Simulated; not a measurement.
# Mn2Ir2, a composed functional: a self-consistent calculation at fixed positions

Program: an electronic-structure code (development build), plane waves with its own PAW datasets. The cell matches entry 1537920 of the Crystallography Open Database, at 0.980 times its volume per atom.

## Input

Lengths are in Å, energies in eV and positions fractional. Keys for the starting density, mixing and convergence are left out.

```yaml
crystal:
  lattice:
    - [3.829684, 0.0, 0.0]
    - [0.0, 3.829684, 0.0]
    - [0.0, 0.0, 3.619077]
  atoms:
    - { symbol: Mn, position: [0.0, 0.5, 0.5], spin: 4.5 }
    - { symbol: Mn, position: [0.5, 0.0, 0.5], spin: 4.5 }
    - { symbol: Ir, position: [0.0, 0.0, 0.0], spin: 1.0 }
    - { symbol: Ir, position: [0.5, 0.5, 0.0], spin: 1.0 }
kpoints:
  mp_grid: { grid: [5, 5, 5], shift: [0, 0, 0] }
magnetization:
  spin_polarized: true
scf:
  occupations: { method: gaussian, width: 0.0234 }
hamiltonian:
  pseudopotentials: { kind: paw }
  xc:
    exchange: pbe
    correlation: pbe
    exx: [{ coeff: 0.316, omega: 0.839 }, { coeff: 0.044 }]
basis:
  ecutwfc: 420
```

## Result

- Free energy: -31671.4654 eV per cell, -7917.8664 eV per atom (its zero depends on the PAW datasets)
- Energy extrapolated to zero smearing: -31671.4652 eV per cell
- Valence electrons: 64
- k-points at the start of the run: 18
- Spin: collinear
- Total spin moment of the cell: about 0.0 μB

Electrons near each atom are the smooth valence density's integral over a sphere (radii in Å: Mn 1.40, Ir 1.40). The spheres may overlap, only waves up to 11 Å⁻¹ are summed, and the values aren't ionic charges. The spin moments are the program's own, from other spheres that don't overlap.

| Atom | Electrons | Spin moment, μB |
|---|---|---|
| Mn 1 | 14.76 | -3.79 |
| Mn 2 | 14.76 | 3.78 |
| Ir 3 | 16.29 | -0.01 |
| Ir 4 | 16.29 | -0.01 |

Long-wave Fourier components of the smooth valence density, as its integral over the cell times exp(-iG·r), in electrons:

| h k l | d, Å | Re | Im |
|---|---|---|---|
| 0 0 1 | 3.619 | 0.45 | 0.00 |
| 1 1 0 | 2.708 | -1.53 | 0.00 |
| 1 -1 0 | 2.708 | -1.53 | 0.00 |
| 1 1 1 | 2.168 | 29.1 | 0.00 |
| 1 1 -1 | 2.168 | 29.1 | 0.00 |
| 1 -1 1 | 2.168 | 29.1 | 0.00 |
| 1 -1 -1 | 2.168 | 29.1 | 0.00 |
| 0 2 0 | 1.915 | 24.7 | 0.00 |
| 2 0 0 | 1.915 | 24.7 | 0.00 |
| 0 0 2 | 1.810 | 22.6 | 0.00 |
| 0 2 1 | 1.692 | -4.43 | 0.00 |
| 0 2 -1 | 1.692 | -4.43 | 0.00 |
| 2 0 1 | 1.692 | -4.44 | 0.00 |
| 2 0 -1 | 1.692 | -4.44 | 0.00 |

This state isn't known to be the ground state.
